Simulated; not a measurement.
# Os4B8, r2SCAN: a self-consistent calculation at fixed positions

Program: an electronic-structure code (development build), plane waves with its own PAW datasets. The cell is a slab in vacuum. It was generated, and needn't be a real material.

## Input

Lengths are in Å, energies in eV and positions fractional. Keys for the starting density, mixing and convergence are left out.

```yaml
crystal:
  lattice:
    - [4.113582, 0.0, 0.0]
    - [-0.104993, 4.61759, 0.0]
    - [0.0, 0.0, 18.262666]
  atoms:
    - { symbol: Os, position: [0.157484, 0.011883, 0.125621] }
    - { symbol: Os, position: [0.209783, 0.023171, 0.28343] }
    - { symbol: Os, position: [0.865612, 0.462796, 0.04631] }
    - { symbol: Os, position: [0.873429, 0.505688, 0.194781] }
    - { symbol: B, position: [0.648355, 0.805684, 0.124501] }
    - { symbol: B, position: [0.668077, 0.792109, 0.28817] }
    - { symbol: B, position: [0.655398, 0.197826, 0.136582] }
    - { symbol: B, position: [0.704584, 0.193569, 0.287629] }
    - { symbol: B, position: [0.368027, 0.32408, 0.044616] }
    - { symbol: B, position: [0.425652, 0.308264, 0.214111] }
    - { symbol: B, position: [0.356597, 0.696632, 0.039912] }
    - { symbol: B, position: [0.415532, 0.71578, 0.195129] }
kpoints:
  mp_grid: { grid: [5, 4, 1], shift: [0.0, 0.5, 0.0] }
magnetization:
  spin_polarized: false
scf:
  occupations: { method: fermi_dirac, width: 0.0211 }
  lower_state_search: "off"
hamiltonian:
  pseudopotentials: { kind: paw }
  xc: r2scan
basis:
  ecutwfc: 500
```

## Result

- Free energy: -46835.9673 eV per cell, -3902.9973 eV per atom (its zero depends on the PAW datasets)
- Energy extrapolated to zero smearing: -46835.9616 eV per cell
- Valence electrons: 88
- k-points at the start of the run: 10
- Spin: not polarised

Electrons near each atom are the smooth valence density's integral over a sphere (radii in Å: Os 1.40, B 1.15). The spheres may overlap, only waves up to 11 Å⁻¹ are summed, and the values aren't ionic charges.

| Atom | Electrons |
|---|---|
| Os 1 | 15.25 |
| Os 2 | 15.09 |
| Os 3 | 15.05 |
| Os 4 | 15.49 |
| B 5 | 3.45 |
| B 6 | 2.74 |
| B 7 | 3.57 |
| B 8 | 2.95 |
| B 9 | 3.07 |
| B 10 | 3.51 |
| B 11 | 2.81 |
| B 12 | 3.38 |

Long-wave Fourier components of the smooth valence density, as the integral over the cell of the density times exp(-iG·r), in electrons:

| h k l | d, Å | Re | Im |
|---|---|---|---|
| 0 0 1 | 18.263 | 38.1 | -62.9 |
| 0 0 2 | 9.131 | -17.8 | -35.2 |
| 0 0 3 | 6.088 | -5.57 | -1.83 |
| 0 1 0 | 4.618 | 0.04 | -4.97 |
| 0 0 4 | 4.566 | 5.06 | -11.0 |
| 0 1 1 | 4.477 | -13.5 | -8.62 |
| 0 1 -1 | 4.477 | -7.72 | 3.79 |
| 0 1 2 | 4.121 | -13.7 | 6.88 |
| 0 1 -2 | 4.121 | -11.5 | -7.83 |
| 1 0 0 | 4.112 | 15.3 | -2.06 |
| 1 0 1 | 4.012 | 5.00 | -5.39 |
| 1 0 -1 | 4.012 | 13.7 | 14.6 |
| 1 0 2 | 3.750 | 3.59 | -2.87 |
| 1 0 -2 | 3.750 | -4.20 | 16.2 |

This state isn't known to be the ground state.
